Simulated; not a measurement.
# Br2Cu6S6, a composed functional: a self-consistent calculation at fixed positions

Program: an electronic-structure code (development build), plane waves with its own PAW datasets. The cell is a slab in vacuum. It was generated, and needn't be a real material.

## Input

Lengths are in Å, energies in eV and positions fractional. Keys for the starting density, mixing and convergence are left out.

```yaml
crystal:
  lattice:
    - [6.438125, 0.0, 0.0]
    - [-0.372523, 6.368309, 0.0]
    - [0.0, 0.0, 16.725223]
  atoms:
    - { symbol: Br, position: [0.196922, 0.156231, 0.089183] }
    - { symbol: Br, position: [0.733806, 0.730527, 0.314711] }
    - { symbol: Cu, position: [0.399221, 0.492253, 0.090938] }
    - { symbol: Cu, position: [0.161144, 0.355977, 0.187987] }
    - { symbol: Cu, position: [0.503542, 0.20406, 0.135146] }
    - { symbol: Cu, position: [0.509929, 0.405513, 0.300618] }
    - { symbol: Cu, position: [0.749732, 0.539745, 0.176325] }
    - { symbol: Cu, position: [0.415939, 0.682541, 0.228936] }
    - { symbol: S, position: [0.08824, 0.685591, 0.131416] }
    - { symbol: S, position: [0.271492, 0.107814, 0.286694] }
    - { symbol: S, position: [0.766543, 0.358793, 0.041714] }
    - { symbol: S, position: [0.816307, 0.22748, 0.243968] }
    - { symbol: S, position: [0.571306, 0.828981, 0.097834] }
    - { symbol: S, position: [0.229078, 0.508666, 0.322186] }
kpoints:
  mp_grid: { grid: [3, 3, 1], shift: [0.5, 0.5, 0.0] }
magnetization:
  spin_polarized: false
scf:
  occupations: { method: fermi_dirac, width: 0.0821 }
hamiltonian:
  pseudopotentials: { kind: paw }
  xc: { exchange: { slater: 0.48, b88: 0.52 }, correlation: pbe }
basis:
  ecutwfc: 420
```

## Result

- Free energy: -50216.8211 eV per cell, -3586.9158 eV per atom (its zero depends on the PAW datasets)
- Energy extrapolated to zero smearing: -50216.6671 eV per cell
- Valence electrons: 164
- k-points at the start of the run: 5
- Spin: not polarised

Electrons near each atom are the smooth valence density's integral over a sphere (radii in Å: Br 1.40, Cu 1.40, S 1.32). The spheres may overlap, only waves up to 11 Å⁻¹ are summed, and the values aren't ionic charges.

| Atom | Electrons |
|---|---|
| Br 1 | 6.49 |
| Br 2 | 6.04 |
| Cu 3 | 18.85 |
| Cu 4 | 19.10 |
| Cu 5 | 19.00 |
| Cu 6 | 19.05 |
| Cu 7 | 18.61 |
| Cu 8 | 18.77 |
| S 9 | 5.09 |
| S 10 | 5.03 |
| S 11 | 4.99 |
| S 12 | 5.12 |
| S 13 | 5.09 |
| S 14 | 5.44 |

Long-wave Fourier components of the smooth valence density, as its integral over the cell times exp(-iG·r), in electrons:

| h k l | d, Å | Re | Im |
|---|---|---|---|
| 0 0 1 | 16.725 | 54.1 | -131 |
| 0 0 2 | 8.363 | -59.9 | -63.9 |
| 1 0 0 | 6.427 | -52.0 | -15.6 |
| 0 1 0 | 6.368 | -63.3 | -22.8 |
| 1 0 1 | 5.999 | -27.8 | 34.6 |
| 1 0 -1 | 5.999 | -2.40 | -47.2 |
| 0 1 1 | 5.952 | -33.4 | 39.0 |
| 0 1 -1 | 5.952 | -2.23 | -64.4 |
| 0 0 3 | 5.575 | -32.7 | 4.17 |
| 1 0 2 | 5.096 | 7.39 | 19.8 |
| 1 0 -2 | 5.096 | 24.9 | -9.88 |
| 0 1 2 | 5.066 | 12.9 | 21.8 |
| 0 1 -2 | 5.066 | 40.9 | -20.0 |
| 1 -1 0 | 4.662 | 30.2 | 0.25 |

This state isn't known to be the ground state.
